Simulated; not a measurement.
# Br6Ti2Cs2, a composed functional: a self-consistent calculation at fixed positions

Program: an electronic-structure code (development build), plane waves with its own PAW datasets. The cell is strained, with displaced atoms. It was generated, and needn't be a real material.

## Input

Lengths are in Å, energies in eV and positions fractional. Keys for the starting density, mixing and convergence are left out.

```yaml
crystal:
  lattice:
    - [3.771873, 6.4852, 0.00505]
    - [-3.762401, 6.479731, 0.029034]
    - [-0.019914, 0.01634, 6.186144]
  atoms:
    - { symbol: Br, position: [0.188646, 0.155053, 0.222349] }
    - { symbol: Br, position: [0.827375, 0.325606, 0.731945] }
    - { symbol: Br, position: [0.682641, 0.163872, 0.258098] }
    - { symbol: Br, position: [0.832778, 0.83348, 0.741134] }
    - { symbol: Br, position: [0.180815, 0.662521, 0.270194] }
    - { symbol: Br, position: [0.292345, 0.839847, 0.750822] }
    - { symbol: Ti, position: [0.992022, 0.009982, 0.02425] }
    - { symbol: Ti, position: [0.0315, 0.990502, 0.546848] }
    - { symbol: Cs, position: [0.322006, 0.324393, 0.758187] }
    - { symbol: Cs, position: [0.664385, 0.652597, 0.22712] }
kpoints:
  mp_grid: { grid: [3, 3, 3], shift: [0.5, 0.5, 0.0] }
magnetization:
  spin_polarized: false
scf:
  occupations: { method: fermi_dirac }
  lower_state_search: "off"
hamiltonian:
  pseudopotentials: { kind: paw }
  xc: { exchange: { pbe: 0.54, b88: 0.46 }, correlation: pbe }
basis:
  ecutwfc: 420
```

## Result

- Free energy: -33110.6683 eV per cell, -3311.0668 eV per atom (its zero depends on the PAW datasets)
- Energy extrapolated to zero smearing: -33110.4827 eV per cell
- Valence electrons: 84
- k-points at the start of the run: 14
- Spin: not polarised

Electrons near each atom are the smooth valence density's integral over a sphere (radii in Å: Br 1.40, Ti 1.40, Cs 1.40). The spheres may overlap, only waves up to 11 Å⁻¹ are summed, and the values aren't ionic charges.

| Atom | Electrons |
|---|---|
| Br 1 | 6.15 |
| Br 2 | 6.18 |
| Br 3 | 6.16 |
| Br 4 | 6.13 |
| Br 5 | 6.13 |
| Br 6 | 6.42 |
| Ti 7 | 10.91 |
| Ti 8 | 11.25 |
| Cs 9 | 6.69 |
| Cs 10 | 6.69 |

Long-wave Fourier components of the smooth valence density, as the integral over the cell of the density times exp(-iG·r), in electrons:

| h k l | d, Å | Re | Im |
|---|---|---|---|
| 1 0 0 | 6.518 | 20.7 | -2.57 |
| 0 1 0 | 6.510 | 20.6 | -0.62 |
| 1 1 0 | 6.482 | 21.7 | -1.55 |
| 0 0 1 | 6.186 | 0.67 | 1.55 |
| 0 1 1 | 4.503 | 1.43 | 0.62 |
| 1 0 -1 | 4.494 | -2.04 | -1.77 |
| 1 1 1 | 4.487 | -2.57 | 0.43 |
| 1 0 1 | 4.481 | 1.46 | 4.64 |
| 0 1 -1 | 4.466 | -0.34 | -3.55 |
| 1 1 -1 | 4.463 | 0.18 | -1.57 |
| 1 -1 0 | 3.767 | 17.4 | -2.52 |
| 2 1 0 | 3.751 | 17.5 | -1.61 |
| 1 2 0 | 3.746 | 17.3 | 0.29 |
| 2 0 0 | 3.259 | -1.95 | -2.68 |

This state isn't known to be the ground state.
